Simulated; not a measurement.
# CsF5Bi, r2SCAN: a self-consistent calculation at fixed positions

Program: an electronic-structure code (development build), plane waves with its own PAW datasets. The cell is a crystal's, with a point defect. It was generated, and needn't be a real material.

## Input

Lengths are in Å, energies in eV and positions fractional. Keys for the starting density, mixing and convergence are left out.

```yaml
crystal:
  lattice:
    - [3.988972, 2.302596, 2.767577]
    - [-3.996576, 2.312474, 2.77031]
    - [0.004753, -4.615775, 2.76952]
  atoms:
    - { symbol: Cs, position: [0.491479, 0.496252, 0.499056] }
    - { symbol: F, position: [0.715687, 0.802654, 0.090203] }
    - { symbol: F, position: [0.108802, 0.703148, 0.801118] }
    - { symbol: F, position: [0.794467, 0.09662, 0.709793] }
    - { symbol: F, position: [0.278968, 0.208061, 0.910033] }
    - { symbol: F, position: [0.886456, 0.270208, 0.198268] }
    - { symbol: Bi, position: [0.995438, 0.005603, 0.999775] }
kpoints:
  mp_grid: { grid: [4, 4, 4], shift: [0.0, 0.0, 0.0] }
magnetization:
  spin_polarized: false
scf:
  occupations: { method: fermi_dirac }
  lower_state_search: "off"
hamiltonian:
  pseudopotentials: { kind: paw }
  xc: r2scan
basis:
  ecutwfc: 500
```

## Result

- Free energy: -22146.3319 eV per cell, -3163.7617 eV per atom (its zero depends on the PAW datasets)
- Energy extrapolated to zero smearing: -22146.2711 eV per cell
- Valence electrons: 59
- k-points at the start of the run: 36
- Spin: not polarised

Electrons near each atom are the smooth valence density's integral over a sphere (radii in Å: Cs 1.40, F 0.96, Bi 1.40). The spheres may overlap, only waves up to 11 Å⁻¹ are summed, and the values aren't ionic charges.

| Atom | Electrons |
|---|---|
| Cs 1 | 6.68 |
| F 2 | 6.79 |
| F 3 | 6.72 |
| F 4 | 6.78 |
| F 5 | 6.78 |
| F 6 | 6.81 |
| Bi 7 | 13.72 |

Long-wave Fourier components of the smooth valence density, as its integral over the cell times exp(-iG·r), in electrons:

| h k l | d, Å | Re | Im |
|---|---|---|---|
| 0 1 0 | 5.321 | 11.9 | -4.64 |
| 0 0 1 | 5.319 | 19.1 | 6.39 |
| 1 0 0 | 5.311 | 14.7 | 6.44 |
| 0 1 -1 | 4.000 | 17.2 | -3.28 |
| 1 -1 0 | 3.993 | 13.6 | 7.82 |
| 1 0 -1 | 3.992 | 6.62 | -2.91 |
| 1 1 0 | 3.562 | 11.4 | 4.78 |
| 1 0 1 | 3.561 | 21.6 | 0.80 |
| 0 1 1 | 3.561 | 12.4 | 4.08 |
| 1 -1 1 | 3.195 | 15.2 | -2.61 |
| 1 1 -1 | 3.195 | 8.26 | -4.22 |
| 1 -1 -1 | 3.191 | 6.58 | 1.80 |
| 1 1 1 | 2.769 | -15.0 | 2.22 |
| 0 2 0 | 2.660 | -6.81 | -6.13 |

This state isn't known to be the ground state.
